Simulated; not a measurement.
# Cu2Rh4Se7, PBE +U: a self-consistent calculation at fixed positions

Program: an electronic-structure code (development build), plane waves with its own PAW datasets. The cell is a crystal's, with a point defect. It was generated, and needn't be a real material.

## Input

Lengths are in Å, energies in eV and positions fractional. Keys for the starting density, mixing and convergence are left out.

```yaml
crystal:
  lattice:
    - [0.028708, 5.315379, 5.153965]
    - [5.096543, 0.10547, 5.077203]
    - [5.025778, 5.167851, 0.176235]
  atoms:
    - { symbol: Cu, position: [0.945235, 0.031166, 0.990484], spin: 1.0 }
    - { symbol: Cu, position: [0.225667, 0.222752, 0.269468], spin: 1.0 }
    - { symbol: Rh, position: [0.621854, 0.642885, 0.588777], spin: 1.0 }
    - { symbol: Rh, position: [0.157611, 0.647736, 0.605942], spin: 1.0 }
    - { symbol: Rh, position: [0.672363, 0.604866, 0.139715], spin: 1.0 }
    - { symbol: Rh, position: [0.553014, 0.134021, 0.671574], spin: 1.0 }
    - { symbol: Se, position: [0.42723, 0.330511, 0.341117] }
    - { symbol: Se, position: [0.303174, 0.872448, 0.924677] }
    - { symbol: Se, position: [0.364551, 0.364679, 0.861724] }
    - { symbol: Se, position: [0.823225, 0.41079, 0.90658] }
    - { symbol: Se, position: [0.891773, 0.325519, 0.358701] }
    - { symbol: Se, position: [0.844942, 0.901312, 0.853588] }
    - { symbol: Se, position: [0.37869, 0.846041, 0.347899] }
kpoints:
  mp_grid: { grid: [3, 3, 3], shift: [0.0, 0.0, 0.0] }
magnetization:
  spin_polarized: true
scf:
  occupations: { method: cold, width: 0.0647 }
hamiltonian:
  pseudopotentials: { kind: paw }
  xc: pbe
  hubbard:
    sites: [{ species: Cu, l: d, u_eff: 3.73 }]
    projectors: all-electron-ortho-atomic
total_charge: -2
basis:
  ecutwfc: 420
```

## Result

- Free energy: -77118.5264 eV per cell, -5932.1943 eV per atom (its zero depends on the PAW datasets)
- Energy extrapolated to zero smearing: -77118.5252 eV per cell
- Valence electrons: 220
- k-points at the start of the run: 14
- Spin: collinear, with every site's spin moment under 0.01 μB

Electrons near each atom are the smooth valence density's integral over a sphere (radii in Å: Cu 1.40, Rh 1.40, Se 1.40). The spheres may overlap, only waves up to 11 Å⁻¹ are summed, and the values aren't ionic charges.

| Atom | Electrons |
|---|---|
| Cu 1 | 19.09 |
| Cu 2 | 19.49 |
| Rh 3 | 16.05 |
| Rh 4 | 16.52 |
| Rh 5 | 16.83 |
| Rh 6 | 16.61 |
| Se 7 | 15.14 |
| Se 8 | 15.15 |
| Se 9 | 15.55 |
| Se 10 | 15.41 |
| Se 11 | 15.57 |
| Se 12 | 15.36 |
| Se 13 | 15.79 |

Long-wave Fourier components of the smooth valence density, as its integral over the cell times exp(-iG·r), in electrons:

| h k l | d, Å | Re | Im |
|---|---|---|---|
| 1 1 1 | 5.992 | -29.1 | 6.97 |
| 1 0 0 | 5.944 | -16.2 | -2.36 |
| 0 1 0 | 5.830 | -5.16 | -12.3 |
| 0 0 1 | 5.721 | 10.9 | 4.30 |
| 1 0 1 | 5.184 | 8.49 | 18.7 |
| 0 1 1 | 5.046 | -0.87 | 8.64 |
| 1 1 0 | 5.022 | 7.42 | -16.5 |
| 2 1 1 | 3.700 | 15.4 | 15.2 |
| 1 -1 0 | 3.632 | 18.7 | -7.69 |
| 1 1 2 | 3.600 | 42.7 | -4.66 |
| 1 2 1 | 3.596 | 17.7 | 4.11 |
| 1 0 -1 | 3.524 | 39.2 | 13.2 |
| 0 1 -1 | 3.521 | 40.0 | -8.05 |
| 2 0 1 | 3.155 | -7.84 | 38.4 |

This state isn't known to be the ground state.
